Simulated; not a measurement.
# Ge4LiFe6, PBE: a self-consistent calculation at fixed positions

Program: an electronic-structure code (development build), plane waves with its own PAW datasets. The cell is disordered. It was generated, and needn't be a real material.

## Input

Lengths are in Å, energies in eV and positions fractional. Keys for the starting density, mixing and convergence are left out.

```yaml
crystal:
  lattice:
    - [6.157474, 0.174498, 1.658324]
    - [-0.098472, 5.106932, -0.128105]
    - [-0.408736, -0.759581, 4.625671]
  atoms:
    - { symbol: Ge, position: [0.943079, 0.98473, 0.477697] }
    - { symbol: Ge, position: [0.422505, 0.476468, 0.473091] }
    - { symbol: Li, position: [0.138912, 0.585869, 0.244071] }
    - { symbol: Fe, position: [0.615709, 0.059407, 0.315168] }
    - { symbol: Fe, position: [0.107894, 0.340677, 0.757155] }
    - { symbol: Fe, position: [0.599623, 0.923326, 0.792234] }
    - { symbol: Fe, position: [0.267481, 0.073838, 0.144296] }
    - { symbol: Fe, position: [0.946881, 0.890834, 0.95794] }
    - { symbol: Fe, position: [0.731767, 0.466605, 0.968708] }
    - { symbol: Ge, position: [0.278863, 0.908759, 0.58775] }
    - { symbol: Ge, position: [0.782877, 0.542971, 0.471458] }
kpoints:
  mp_grid: { grid: [3, 4, 4], shift: [0.0, 0.5, 0.0] }
magnetization:
  spin_polarized: false
scf:
  occupations: { method: fermi_dirac }
  lower_state_search: "off"
hamiltonian:
  pseudopotentials: { kind: paw }
  xc: pbe
basis:
  ecutwfc: 420
```

## Result

- Free energy: -44260.8847 eV per cell, -4023.7168 eV per atom (its zero depends on the PAW datasets)
- Energy extrapolated to zero smearing: -44260.5604 eV per cell
- Valence electrons: 155
- k-points at the start of the run: 24
- Spin: not polarised

Electrons near each atom are the smooth valence density's integral over a sphere (radii in Å: Ge 1.40, Li 1.40, Fe 1.40). The spheres may overlap, only waves up to 11 Å⁻¹ are summed, and the values aren't ionic charges.

| Atom | Electrons |
|---|---|
| Ge 1 | 13.62 |
| Ge 2 | 13.33 |
| Li 3 | 3.43 |
| Fe 4 | 15.95 |
| Fe 5 | 15.76 |
| Fe 6 | 15.99 |
| Fe 7 | 15.86 |
| Fe 8 | 15.93 |
| Fe 9 | 15.58 |
| Ge 10 | 13.62 |
| Ge 11 | 13.37 |

Long-wave Fourier components of the smooth valence density, as its integral over the cell times exp(-iG·r), in electrons:

| h k l | d, Å | Re | Im |
|---|---|---|---|
| 1 0 0 | 6.286 | 1.83 | 10.4 |
| 0 1 0 | 5.019 | 24.2 | -0.43 |
| 0 0 1 | 4.557 | -10.4 | 7.86 |
| 1 0 1 | 4.031 | 10.6 | 17.2 |
| 1 1 0 | 3.989 | -9.72 | -9.35 |
| 1 -1 0 | 3.858 | 10.9 | -12.2 |
| 0 1 -1 | 3.740 | 11.5 | 4.37 |
| 1 0 -1 | 3.422 | 8.96 | -3.20 |
| 1 -1 1 | 3.390 | -19.1 | -9.68 |
| 2 0 0 | 3.143 | -11.8 | -6.77 |
| 0 1 1 | 3.097 | -2.14 | -8.75 |
| 1 1 -1 | 3.064 | -21.1 | 4.75 |
| 1 1 1 | 2.943 | -0.91 | -13.9 |
| 2 0 1 | 2.822 | 6.10 | -4.79 |

This state isn't known to be the ground state.
